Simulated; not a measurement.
# P4Cr2, ωPBEh: a self-consistent calculation at fixed positions

Program: an electronic-structure code (development build), plane waves with its own PAW datasets. The cell matches entry 2107004 of the Crystallography Open Database, at 1.007 times its volume per atom.

## Input

Lengths are in Å, energies in eV and positions fractional. Keys for the starting density, mixing and convergence are left out.

```yaml
crystal:
  lattice:
    - [0.0, 3.041138, 0.0]
    - [4.116161, -1.520569, 0.0]
    - [-0.615956, 1.520569, -6.194149]
  atoms:
    - { symbol: P, position: [0.6017, 0.8029, 0.5995] }
    - { symbol: P, position: [0.3983, 0.1971, 0.4005] }
    - { symbol: P, position: [0.1437, 0.2586, 0.9712] }
    - { symbol: P, position: [0.8563, 0.7414, 0.0288] }
    - { symbol: Cr, position: [0.8426, 0.3894, 0.7042] }
    - { symbol: Cr, position: [0.1574, 0.6106, 0.2958] }
kpoints:
  mp_grid: { grid: [5, 3, 2], shift: [0, 0, 0] }
magnetization:
  spin_polarized: false
scf:
  occupations: { method: fermi_dirac }
hamiltonian:
  pseudopotentials: { kind: paw }
  xc: wpbeh
basis:
  ecutwfc: 420
```

## Result

The hybrid ran on the mesh above. Its free energy and density were then corrected to a 6×5×3 mesh, by adding the change that a PBE run showed between the two meshes.

- Free energy: -9782.7012 eV per cell, -1630.4502 eV per atom (its zero depends on the PAW datasets)
- Valence electrons: 48
- k-points at the start of the run: 16
- Spin: not polarised

Electrons near each atom are the smooth valence density's integral over a sphere (radii in Å: P 1.39, Cr 1.40). The spheres may overlap, only waves up to 11 Å⁻¹ are summed, and the values aren't ionic charges.

| Atom | Electrons |
|---|---|
| P 1 | 4.81 |
| P 2 | 4.81 |
| P 3 | 5.01 |
| P 4 | 5.01 |
| Cr 5 | 14.11 |
| Cr 6 | 14.11 |

Long-wave Fourier components of the smooth valence density, as its integral over the cell times exp(-iG·r), in electrons:

| h k l | d, Å | Re | Im |
|---|---|---|---|
| 0 0 1 | 6.194 | -5.80 | 0.00 |
| 0 1 0 | 4.096 | -15.6 | 0.00 |
| 0 1 -1 | 3.584 | -8.04 | 0.00 |
| 0 1 1 | 3.271 | 13.7 | 0.00 |
| 0 0 2 | 3.097 | -11.6 | 0.00 |
| 1 0 0 | 2.800 | 9.38 | 0.00 |
| 1 -1 1 | 2.800 | 9.38 | 0.00 |
| 1 0 1 | 2.758 | -14.0 | 0.00 |
| 1 -1 0 | 2.758 | -14.0 | 0.00 |
| 0 1 -2 | 2.597 | 13.9 | 0.00 |
| 1 0 -1 | 2.385 | 12.8 | 0.00 |
| 1 -1 2 | 2.385 | 12.8 | 0.00 |
| 0 1 2 | 2.361 | 6.83 | 0.00 |
| 1 0 2 | 2.309 | 1.66 | 0.00 |

This state isn't known to be the ground state.
